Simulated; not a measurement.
# Zr3O7Ti2, r2SCAN: a self-consistent calculation at fixed positions

Program: an electronic-structure code (development build), plane waves with its own PAW datasets. The cell is a known structure type with other elements put in, at an estimated volume. It was generated, and needn't be a real material.

## Input

Lengths are in Å, energies in eV and positions fractional. Keys for the starting density, mixing and convergence are left out.

```yaml
crystal:
  lattice:
    - [0.0, 3.59801645, 0.0]
    - [3.59801645, 0.0, 0.0]
    - [1.79900873, 1.79900873, -9.4126112]
  atoms:
    - { symbol: Zr, position: [0.5, 0.5, 0.0] }
    - { symbol: O, position: [0.0, 0.0, 0.0] }
    - { symbol: Zr, position: [0.315, 0.315, 0.37] }
    - { symbol: Zr, position: [0.685, 0.685, 0.63] }
    - { symbol: O, position: [0.19, 0.19, 0.62] }
    - { symbol: O, position: [0.81, 0.81, 0.38] }
    - { symbol: O, position: [0.595, 0.095, 0.81] }
    - { symbol: O, position: [0.095, 0.595, 0.81] }
    - { symbol: O, position: [0.405, 0.905, 0.19] }
    - { symbol: O, position: [0.905, 0.405, 0.19] }
    - { symbol: Ti, position: [0.095, 0.095, 0.81] }
    - { symbol: Ti, position: [0.905, 0.905, 0.19] }
kpoints:
  mp_grid: { grid: [5, 5, 2], shift: [0.5, 0.5, 0.0] }
magnetization:
  spin_polarized: false
scf:
  occupations: { method: fermi_dirac, width: 0.0333 }
  lower_state_search: "off"
hamiltonian:
  pseudopotentials: { kind: paw }
  xc: r2scan
basis:
  ecutwfc: 500
```

## Result

- Free energy: -21582.3731 eV per cell, -1798.5311 eV per atom (its zero depends on the PAW datasets)
- Energy extrapolated to zero smearing: -21582.3595 eV per cell
- Valence electrons: 102
- k-points at the start of the run: 18
- Spin: not polarised

Electrons near each atom are the smooth valence density's integral over a sphere (radii in Å: Zr 1.40, O 0.95, Ti 1.40). The spheres may overlap, only waves up to 11 Å⁻¹ are summed, and the values aren't ionic charges.

| Atom | Electrons |
|---|---|
| Zr 1 | 9.93 |
| O 2 | 5.97 |
| Zr 3 | 9.90 |
| Zr 4 | 9.90 |
| O 5 | 5.80 |
| O 6 | 5.80 |
| O 7 | 5.97 |
| O 8 | 5.97 |
| O 9 | 5.97 |
| O 10 | 5.97 |
| Ti 11 | 14.32 |
| Ti 12 | 14.32 |

Long-wave Fourier components of the smooth valence density, as its integral over the cell times exp(-iG·r), in electrons:

| h k l | d, Å | Re | Im |
|---|---|---|---|
| 0 0 1 | 9.413 | 10.1 | 0.00 |
| 0 0 2 | 4.706 | -15.9 | 0.00 |
| 0 1 0 | 3.534 | 9.62 | 0.00 |
| 0 1 1 | 3.534 | 9.62 | 0.00 |
| 1 0 0 | 3.534 | 9.62 | 0.00 |
| 1 0 1 | 3.534 | 9.62 | 0.00 |
| 0 0 3 | 3.138 | -4.37 | 0.00 |
| 0 1 2 | 3.121 | -1.61 | 0.00 |
| 1 0 2 | 3.121 | -1.61 | 0.00 |
| 0 1 -1 | 3.121 | -1.61 | 0.00 |
| 1 0 -1 | 3.121 | -1.61 | 0.00 |
| 0 1 3 | 2.601 | -14.8 | 0.00 |
| 0 1 -2 | 2.601 | -14.7 | 0.00 |
| 1 0 3 | 2.601 | -14.8 | 0.00 |

This state isn't known to be the ground state.
